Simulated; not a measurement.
# LuF6Sn, PBE: a self-consistent calculation at fixed positions

Program: an electronic-structure code (development build), plane waves with its own PAW datasets. The cell is a known structure type with other elements put in, at an estimated volume. It was generated, and needn't be a real material.

## Input

Lengths are in Å, energies in eV and positions fractional. Keys for the starting density, mixing and convergence are left out.

```yaml
crystal:
  lattice:
    - [5.336261, 0.0, 0.0]
    - [-2.66813, 4.621339, 0.0]
    - [-2.66813, 1.540446, 4.706396]
  atoms:
    - { symbol: Lu, position: [0.5, 0.5, 0.5] }
    - { symbol: F, position: [0.421, 0.981, 0.249] }
    - { symbol: F, position: [0.019, 0.191, 0.249] }
    - { symbol: F, position: [0.809, 0.579, 0.249] }
    - { symbol: F, position: [0.579, 0.019, 0.751] }
    - { symbol: F, position: [0.981, 0.809, 0.751] }
    - { symbol: F, position: [0.191, 0.421, 0.751] }
    - { symbol: Sn, position: [0.0, 0.0, 0.0] }
kpoints:
  mp_grid: { grid: [4, 4, 4], shift: [0.0, 0.0, 0.5] }
magnetization:
  spin_polarized: false
scf:
  occupations: { method: fermi_dirac }
  lower_state_search: "off"
hamiltonian:
  pseudopotentials: { kind: paw }
  xc: pbe
basis:
  ecutwfc: 420
```

## Result

- Free energy: -25611.9888 eV per cell, -3201.4986 eV per atom (its zero depends on the PAW datasets)
- Energy extrapolated to zero smearing: -25611.9511 eV per cell
- Valence electrons: 81
- k-points at the start of the run: 12
- Spin: not polarised

Electrons near each atom are the smooth valence density's integral over a sphere (radii in Å: Lu 1.40, F 0.96, Sn 1.40). The spheres may overlap, only waves up to 11 Å⁻¹ are summed, and the values aren't ionic charges.

| Atom | Electrons |
|---|---|
| Lu 1 | 22.47 |
| F 2 | 6.71 |
| F 3 | 6.71 |
| F 4 | 6.71 |
| F 5 | 6.71 |
| F 6 | 6.71 |
| F 7 | 6.71 |
| Sn 8 | 12.73 |

Long-wave Fourier components of the smooth valence density, as its integral over the cell times exp(-iG·r), in electrons:

| h k l | d, Å | Re | Im |
|---|---|---|---|
| 0 0 1 | 4.706 | -9.73 | 0.00 |
| 0 1 0 | 4.392 | -3.80 | 0.00 |
| 1 0 0 | 4.392 | -3.80 | 0.00 |
| 1 -1 -1 | 4.392 | -3.80 | 0.00 |
| 1 -1 0 | 3.867 | 24.6 | 0.00 |
| 0 1 1 | 3.867 | 24.6 | 0.00 |
| 1 0 -1 | 3.867 | 24.6 | 0.00 |
| 0 1 -1 | 2.805 | 27.7 | 0.00 |
| 1 0 1 | 2.805 | 27.7 | 0.00 |
| 1 -1 -2 | 2.805 | 27.7 | 0.00 |
| 1 1 0 | 2.668 | 9.65 | 0.00 |
| 1 -2 -1 | 2.668 | 9.65 | 0.00 |
| 2 -1 -1 | 2.668 | 9.65 | 0.00 |
| 1 0 -2 | 2.410 | -12.9 | 0.00 |

This state isn't known to be the ground state.
